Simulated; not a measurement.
# Ca2Al4, r2SCAN: a self-consistent calculation at fixed positions

Program: an electronic-structure code (development build), plane waves with its own PAW datasets. The cell is strained, with displaced atoms. It was generated, and needn't be a real material.

## Input

Lengths are in Å, energies in eV and positions fractional. Keys for the starting density, mixing and convergence are left out.

```yaml
crystal:
  lattice:
    - [0.007649, 3.945884, 3.940567]
    - [3.854167, -0.005756, 3.953972]
    - [3.963243, 4.068365, -0.114832]
  atoms:
    - { symbol: Ca, position: [0.109087, 0.124999, 0.082576] }
    - { symbol: Ca, position: [0.8159, 0.917402, 0.883993] }
    - { symbol: Al, position: [0.505797, 0.515804, 0.505505] }
    - { symbol: Al, position: [0.013214, 0.481575, 0.534184] }
    - { symbol: Al, position: [0.524339, 0.52468, 0.962176] }
    - { symbol: Al, position: [0.469594, 0.01278, 0.548085] }
kpoints:
  mp_grid: { grid: [4, 4, 4], shift: [0.0, 0.0, 0.5] }
magnetization:
  spin_polarized: false
scf:
  occupations: { method: fermi_dirac }
  lower_state_search: "off"
hamiltonian:
  pseudopotentials: { kind: paw }
  xc: r2scan
basis:
  ecutwfc: 500
```

## Result

- Free energy: -5806.1245 eV per cell, -967.6874 eV per atom (its zero depends on the PAW datasets)
- Energy extrapolated to zero smearing: -5806.0766 eV per cell
- Valence electrons: 32
- k-points at the start of the run: 32
- Spin: not polarised

Electrons near each atom are the smooth valence density's integral over a sphere (radii in Å: Ca 1.40, Al 1.40). The spheres may overlap, only waves up to 11 Å⁻¹ are summed, and the values aren't ionic charges.

| Atom | Electrons |
|---|---|
| Ca 1 | 8.56 |
| Ca 2 | 8.54 |
| Al 3 | 2.07 |
| Al 4 | 2.13 |
| Al 5 | 2.15 |
| Al 6 | 2.18 |

Long-wave Fourier components of the smooth valence density, as the integral over the cell of the density times exp(-iG·r), in electrons:

| h k l | d, Å | Re | Im |
|---|---|---|---|
| 0 0 1 | 4.720 | 9.02 | 2.65 |
| 0 1 0 | 4.549 | 8.69 | -1.51 |
| 1 1 1 | 4.543 | -5.46 | -2.26 |
| 1 0 0 | 4.532 | 5.69 | 1.98 |
| 1 0 1 | 4.007 | 0.38 | 0.16 |
| 1 1 0 | 4.002 | -0.10 | -0.78 |
| 0 1 1 | 3.903 | 4.01 | -0.02 |
| 0 1 -1 | 2.877 | 10.4 | -2.33 |
| 1 1 2 | 2.837 | -9.47 | -2.74 |
| 1 0 -1 | 2.830 | 9.99 | 1.67 |
| 2 1 1 | 2.788 | -9.48 | -4.61 |
| 1 2 1 | 2.760 | -9.88 | -0.88 |
| 1 -1 0 | 2.756 | 9.30 | 3.61 |
| 1 0 2 | 2.457 | -4.92 | -2.29 |

This state isn't known to be the ground state.
